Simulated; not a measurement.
# Al2Ge4Nd4, PBE: a self-consistent calculation at fixed positions

Program: an electronic-structure code (development build), plane waves with its own PAW datasets. The cell is a known structure type with other elements put in, at an estimated volume. It was generated, and needn't be a real material.

## Input

Lengths are in Å, energies in eV and positions fractional. Keys for the starting density, mixing and convergence are left out.

```yaml
crystal:
  lattice:
    - [0.0, 5.78256058, 0.0]
    - [5.15106474, -2.89128029, 0.0]
    - [2.00942382, 0.0, -7.64371042]
  atoms:
    - { symbol: Al, position: [0.1636, 0.0, 0.25], spin: 0.0 }
    - { symbol: Al, position: [0.8364, 0.0, 0.75], spin: 0.0 }
    - { symbol: Ge, position: [0.268, 0.277, 0.5016], spin: 0.0 }
    - { symbol: Ge, position: [0.991, 0.723, 0.9984], spin: 0.0 }
    - { symbol: Ge, position: [0.732, 0.723, 0.4984], spin: 0.0 }
    - { symbol: Ge, position: [0.009, 0.277, 0.0016], spin: 0.0 }
    - { symbol: Nd, position: [0.48513, 0.71052, 0.14741], spin: 3.0 }
    - { symbol: Nd, position: [0.77461, 0.28948, 0.35259], spin: 3.0 }
    - { symbol: Nd, position: [0.51487, 0.28948, 0.85259], spin: 3.0 }
    - { symbol: Nd, position: [0.22539, 0.71052, 0.64741], spin: 3.0 }
kpoints:
  mp_grid: { grid: [4, 4, 3], shift: [0.0, 0.5, 0.5] }
magnetization:
  spin_polarized: true
scf:
  occupations: { method: fermi_dirac }
hamiltonian:
  pseudopotentials: { kind: paw }
  xc: pbe
basis:
  ecutwfc: 420
```

## Result

- Free energy: -47585.7531 eV per cell, -4758.5753 eV per atom (its zero depends on the PAW datasets)
- Energy extrapolated to zero smearing: -47585.5135 eV per cell
- Valence electrons: 118
- k-points at the start of the run: 16
- Spin: collinear
- Total spin moment of the cell: about 14.3 μB

Electrons near each atom are the smooth valence density's integral over a sphere (radii in Å: Al 1.40, Ge 1.40, Nd 1.40). The spheres may overlap, only waves up to 11 Å⁻¹ are summed, and the values aren't ionic charges. The spin moments are the program's own, from other spheres that don't overlap.

| Atom | Electrons | Spin moment, μB |
|---|---|---|
| Al 1 | 2.02 | -0.01 |
| Al 2 | 2.02 | -0.01 |
| Ge 3 | 13.06 | -0.03 |
| Ge 4 | 13.06 | -0.03 |
| Ge 5 | 13.06 | -0.03 |
| Ge 6 | 13.06 | -0.03 |
| Nd 7 | 11.63 | 3.31 |
| Nd 8 | 11.63 | 3.31 |
| Nd 9 | 11.63 | 3.31 |
| Nd 10 | 11.63 | 3.31 |

Long-wave Fourier components of the smooth valence density, as its integral over the cell times exp(-iG·r), in electrons:

| h k l | d, Å | Re | Im |
|---|---|---|---|
| 1 0 0 | 5.001 | 5.65 | 0.00 |
| 1 -1 0 | 5.001 | 5.65 | 0.00 |
| 0 1 0 | 4.982 | -14.8 | 0.00 |
| 1 0 1 | 4.454 | 24.0 | 0.00 |
| 1 -1 -1 | 4.454 | -24.0 | 0.00 |
| 1 0 -1 | 3.960 | 1.91 | 0.00 |
| 1 -1 1 | 3.960 | -1.91 | 0.00 |
| 0 0 2 | 3.822 | 32.2 | 0.00 |
| 0 1 2 | 3.491 | 21.4 | 0.00 |
| 1 0 2 | 3.243 | 5.36 | 0.00 |
| 1 -1 -2 | 3.243 | 5.36 | 0.00 |
| 1 1 1 | 2.915 | -4.77 | 0.00 |
| 1 -2 -1 | 2.915 | 4.77 | 0.00 |
| 2 -1 0 | 2.891 | -3.99 | 0.00 |

This state isn't known to be the ground state. An open f shell has many self-consistent states, and a run often ends in a higher one.
